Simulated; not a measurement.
# Os, PBE: a self-consistent calculation at fixed positions

Program: an electronic-structure code (development build), plane waves with its own PAW datasets. The system is an isolated atom, molecule or cluster in a periodic box.

## Input

Lengths are in Å, energies in eV and positions fractional. Keys for the starting density, mixing and convergence are left out.

```yaml
crystal:
  lattice:
    - [9.067586, 0.0, 0.0]
    - [0.0, 5.946362, 0.0]
    - [0.0, 0.0, 7.418617]
  atoms:
    - { symbol: Os, position: [0.610376, 0.062166, 0.761937] }
kpoints:
  mp_grid: { grid: [1, 1, 1], shift: [0.0, 0.0, 0.0] }
magnetization:
  spin_polarized: false
scf:
  occupations: { method: fermi_dirac }
  lower_state_search: "off"
hamiltonian:
  pseudopotentials: { kind: paw }
  xc: pbe
basis:
  ecutwfc: 420
```

## Result

- Free energy: -11374.4680 eV per cell, -11374.4680 eV per atom (its zero depends on the PAW datasets)
- Energy extrapolated to zero smearing: -11374.1007 eV per cell
- Valence electrons: 16
- k-points at the start of the run: 1
- Spin: not polarised

Electrons near each atom are the smooth valence density's integral over a sphere (radii in Å: Os 1.40). The spheres may overlap, only waves up to 11 Å⁻¹ are summed, and the values aren't ionic charges.

| Atom | Electrons |
|---|---|
| Os 1 | 14.03 |

Long-wave Fourier components of the smooth valence density, as its integral over the cell times exp(-iG·r), in electrons:

| h k l | d, Å | Re | Im |
|---|---|---|---|
| 1 0 0 | 9.068 | -11.4 | 9.49 |
| 0 0 1 | 7.419 | 1.07 | 14.3 |
| 0 1 0 | 5.946 | 12.4 | -5.13 |
| 1 0 1 | 5.742 | -9.29 | -9.61 |
| 1 0 -1 | 5.742 | 7.75 | 10.9 |
| 1 1 0 | 4.973 | -5.89 | 11.1 |
| 1 -1 0 | 4.973 | -12.0 | 3.76 |
| 0 1 1 | 4.640 | 5.48 | 10.9 |
| 0 1 -1 | 4.640 | -3.79 | -11.6 |
| 2 0 0 | 4.534 | 2.22 | -11.9 |
| 1 1 1 | 4.130 | -10.5 | -4.59 |
| 1 1 -1 | 4.130 | 9.72 | 6.11 |
| 1 -1 1 | 4.130 | -4.23 | -10.7 |
| 1 -1 -1 | 4.130 | 2.59 | 11.2 |

This state isn't known to be the ground state.
